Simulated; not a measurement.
# TbCl3, r2SCAN: a self-consistent calculation at fixed positions

Program: an electronic-structure code (development build), plane waves with its own PAW datasets. The system is an isolated atom, molecule or cluster in a periodic box.

## Input

Lengths are in Å, energies in eV and positions fractional. Keys for the starting density, mixing and convergence are left out.

```yaml
crystal:
  lattice:
    - [15.598274, 0.0, 0.0]
    - [0.0, 15.598274, 0.0]
    - [0.0, 0.0, 15.598274]
  atoms:
    - { symbol: Tb, position: [0.5, 0.5, 0.5], spin: 6 }
    - { symbol: Cl, position: [0.677881328, 0.5, 0.5] }
    - { symbol: Cl, position: [0.411059336, 0.654049749, 0.5] }
    - { symbol: Cl, position: [0.411059336, 0.345950251, 0.5] }
kpoints:
  mp_grid: { grid: [1, 1, 1], shift: [0.0, 0.0, 0.0] }
magnetization:
  spin_polarized: true
scf:
  occupations: { method: fermi_dirac }
hamiltonian:
  pseudopotentials: { kind: paw }
  xc: r2scan
basis:
  ecutwfc: 500
```

## Result

- Free energy: -13213.7985 eV per cell, -3303.4496 eV per atom (its zero depends on the PAW datasets)
- Energy extrapolated to zero smearing: -13213.7885 eV per cell
- Valence electrons: 40
- k-points at the start of the run: 1 (the crystal's symmetry wasn't imposed)
- Spin: collinear
- Total spin moment of the cell: about 6.0 μB

Electrons near each atom are the smooth valence density's integral over a sphere (radii in Å: Tb 1.40, Cl 1.28). The spheres may overlap, only waves up to 11 Å⁻¹ are summed, and the values aren't ionic charges. The spin moments are the program's own, from other spheres that don't overlap.

| Atom | Electrons | Spin moment, μB |
|---|---|---|
| Tb 1 | 16.40 | 5.91 |
| Cl 2 | 6.14 | 0.00 |
| Cl 3 | 6.14 | 0.00 |
| Cl 4 | 6.14 | 0.00 |

Long-wave Fourier components of the smooth valence density, as its integral over the cell times exp(-iG·r), in electrons:

| h k l | d, Å | Re | Im |
|---|---|---|---|
| 0 0 1 | 15.598 | -39.1 | 0.00 |
| 0 1 0 | 15.598 | -32.8 | 0.00 |
| 1 0 0 | 15.598 | -32.8 | -1.14 |
| 0 1 1 | 11.030 | 32.1 | 0.00 |
| 0 1 -1 | 11.030 | 32.1 | 0.00 |
| 1 0 1 | 11.030 | 32.1 | 1.11 |
| 1 0 -1 | 11.030 | 32.1 | 1.11 |
| 1 1 0 | 11.030 | 26.9 | -2.05 |
| 1 -1 0 | 11.030 | 26.9 | -2.05 |
| 1 1 1 | 9.006 | -26.4 | 1.99 |
| 1 1 -1 | 9.006 | -26.4 | 1.99 |
| 1 -1 1 | 9.006 | -26.4 | 1.99 |
| 1 -1 -1 | 9.006 | -26.4 | 1.99 |
| 0 0 2 | 7.799 | 36.4 | 0.00 |

This state isn't known to be the ground state.
